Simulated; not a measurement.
# Y2Be2O6, r2SCAN: a self-consistent calculation at fixed positions

Program: an electronic-structure code (development build), plane waves with its own PAW datasets. The cell is a known structure type with other elements put in, at an estimated volume, with no exact symmetry. It was generated, and needn't be a real material.

## Input

Lengths are in Å, energies in eV and positions fractional. Keys for the starting density, mixing and convergence are left out.

```yaml
crystal:
  lattice:
    - [1.76036787, 2.98704511, 0.01736754]
    - [-3.49721194, -0.01358662, 4.04e-06]
    - [-1.315e-05, 0.06273044, 10.85244889]
  atoms:
    - { symbol: "Y", position: [0.967764, 0.015326, 0.016935] }
    - { symbol: "Y", position: [0.954705, 0.000484, 0.507706] }
    - { symbol: Be, position: [0.64512, 0.337175, 0.236955] }
    - { symbol: Be, position: [0.383996, 0.677934, 0.730402] }
    - { symbol: O, position: [0.989656, 0.998187, 0.266548] }
    - { symbol: O, position: [0.970772, 0.998802, 0.756159] }
    - { symbol: O, position: [0.687314, 0.374817, 0.068443] }
    - { symbol: O, position: [0.265528, 0.624835, 0.565027] }
    - { symbol: O, position: [0.675646, 0.355264, 0.427846] }
    - { symbol: O, position: [0.37957, 0.667892, 0.906735] }
kpoints:
  mp_grid: { grid: [6, 6, 2], shift: [0.5, 0.5, 0.0] }
magnetization:
  spin_polarized: false
scf:
  occupations: { method: fermi_dirac }
  lower_state_search: "off"
hamiltonian:
  pseudopotentials: { kind: paw }
  xc: r2scan
basis:
  ecutwfc: 500
```

## Result

- Free energy: -11324.2689 eV per cell, -1132.4269 eV per atom (its zero depends on the PAW datasets)
- Energy extrapolated to zero smearing: -11324.1279 eV per cell
- Valence electrons: 62
- k-points at the start of the run: 36
- Spin: not polarised

Electrons near each atom are the smooth valence density's integral over a sphere (radii in Å: Y 1.40, Be 1.31, O 0.95). The spheres may overlap, only waves up to 11 Å⁻¹ are summed, and the values aren't ionic charges.

| Atom | Electrons |
|---|---|
| Y 1 | 9.44 |
| Y 2 | 9.54 |
| Be 3 | 1.89 |
| Be 4 | 2.22 |
| O 5 | 5.57 |
| O 6 | 5.54 |
| O 7 | 5.91 |
| O 8 | 5.86 |
| O 9 | 5.72 |
| O 10 | 5.65 |

Long-wave Fourier components of the smooth valence density, as its integral over the cell times exp(-iG·r), in electrons:

| h k l | d, Å | Re | Im |
|---|---|---|---|
| 0 0 1 | 10.852 | -0.96 | -0.01 |
| 0 0 2 | 5.426 | 16.2 | -0.15 |
| 0 0 3 | 3.617 | -1.54 | -1.34 |
| 1 -1 0 | 3.027 | 11.3 | 3.73 |
| 0 1 0 | 3.006 | 7.71 | -0.09 |
| 1 0 0 | 2.980 | 11.1 | 4.36 |
| 1 -1 1 | 2.920 | -6.92 | -0.34 |
| 1 -1 -1 | 2.911 | 9.98 | 0.69 |
| 0 1 1 | 2.901 | -6.64 | -0.26 |
| 0 1 -1 | 2.893 | 7.24 | 0.22 |
| 1 0 1 | 2.882 | 4.67 | 0.59 |
| 1 0 -1 | 2.865 | -9.13 | 2.17 |
| 0 0 4 | 2.713 | 12.6 | -6.36 |
| 1 -1 2 | 2.650 | -4.52 | 1.22 |

This state isn't known to be the ground state.
